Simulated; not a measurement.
# Br6Cr2Cs2, PBE: a self-consistent calculation at fixed positions

Program: an electronic-structure code (development build), plane waves with its own PAW datasets. The cell is disordered. It was generated, and needn't be a real material.

## Input

Lengths are in Å, energies in eV and positions fractional. Keys for the starting density, mixing and convergence are left out.

```yaml
crystal:
  lattice:
    - [6.908813, 0.034958, -0.263578]
    - [0.500919, 6.912714, -0.756797]
    - [-0.7037, 1.080098, 7.315359]
  atoms:
    - { symbol: Br, position: [0.603043, 0.651513, 0.139078] }
    - { symbol: Br, position: [0.733789, 0.592908, 0.754692] }
    - { symbol: Br, position: [0.124137, 0.550499, 0.917201] }
    - { symbol: Br, position: [0.214383, 0.672149, 0.271188] }
    - { symbol: Br, position: [0.452485, 0.981887, 0.305732] }
    - { symbol: Br, position: [0.957785, 0.327972, 0.56835] }
    - { symbol: Cr, position: [0.351466, 0.468666, 0.61617] }
    - { symbol: Cr, position: [0.850773, 0.890862, 0.515722] }
    - { symbol: Cs, position: [0.341255, 0.967644, 0.772328] }
    - { symbol: Cs, position: [0.865969, 0.171949, 0.084977] }
kpoints:
  mp_grid: { grid: [3, 3, 3], shift: [0.5, 0.5, 0.5] }
magnetization:
  spin_polarized: false
scf:
  occupations: { method: fermi_dirac }
  lower_state_search: "off"
hamiltonian:
  pseudopotentials: { kind: paw }
  xc: pbe
basis:
  ecutwfc: 420
```

## Result

- Free energy: -34791.8340 eV per cell, -3479.1834 eV per atom (its zero depends on the PAW datasets)
- Energy extrapolated to zero smearing: -34791.3668 eV per cell
- Valence electrons: 88
- k-points at the start of the run: 14
- Spin: not polarised

Electrons near each atom are the smooth valence density's integral over a sphere (radii in Å: Br 1.40, Cr 1.40, Cs 1.40). The spheres may overlap, only waves up to 11 Å⁻¹ are summed, and the values aren't ionic charges.

| Atom | Electrons |
|---|---|
| Br 1 | 6.03 |
| Br 2 | 6.02 |
| Br 3 | 6.04 |
| Br 4 | 5.98 |
| Br 5 | 6.02 |
| Br 6 | 6.01 |
| Cr 7 | 12.61 |
| Cr 8 | 12.56 |
| Cs 9 | 6.69 |
| Cs 10 | 6.68 |

Long-wave Fourier components of the smooth valence density, as its integral over the cell times exp(-iG·r), in electrons:

| h k l | d, Å | Re | Im |
|---|---|---|---|
| 0 0 1 | 7.357 | -14.2 | 8.30 |
| 0 1 0 | 6.943 | -6.38 | 11.6 |
| 1 0 0 | 6.829 | 0.96 | -1.29 |
| 1 0 -1 | 5.379 | -6.12 | -1.35 |
| 0 1 1 | 5.158 | 0.54 | -12.8 |
| 1 1 0 | 5.092 | 0.94 | 6.53 |
| 0 1 -1 | 4.948 | -6.43 | 8.02 |
| 1 0 1 | 4.700 | 3.17 | 0.57 |
| 1 -1 0 | 4.672 | 4.48 | 15.8 |
| 1 1 -1 | 4.330 | 3.03 | -11.4 |
| 1 -1 -1 | 4.178 | -17.1 | -13.7 |
| 1 1 1 | 4.056 | -1.42 | -18.8 |
| 1 -1 1 | 3.746 | -11.6 | 3.02 |
| 0 0 2 | 3.679 | 2.61 | -14.6 |

This state isn't known to be the ground state.
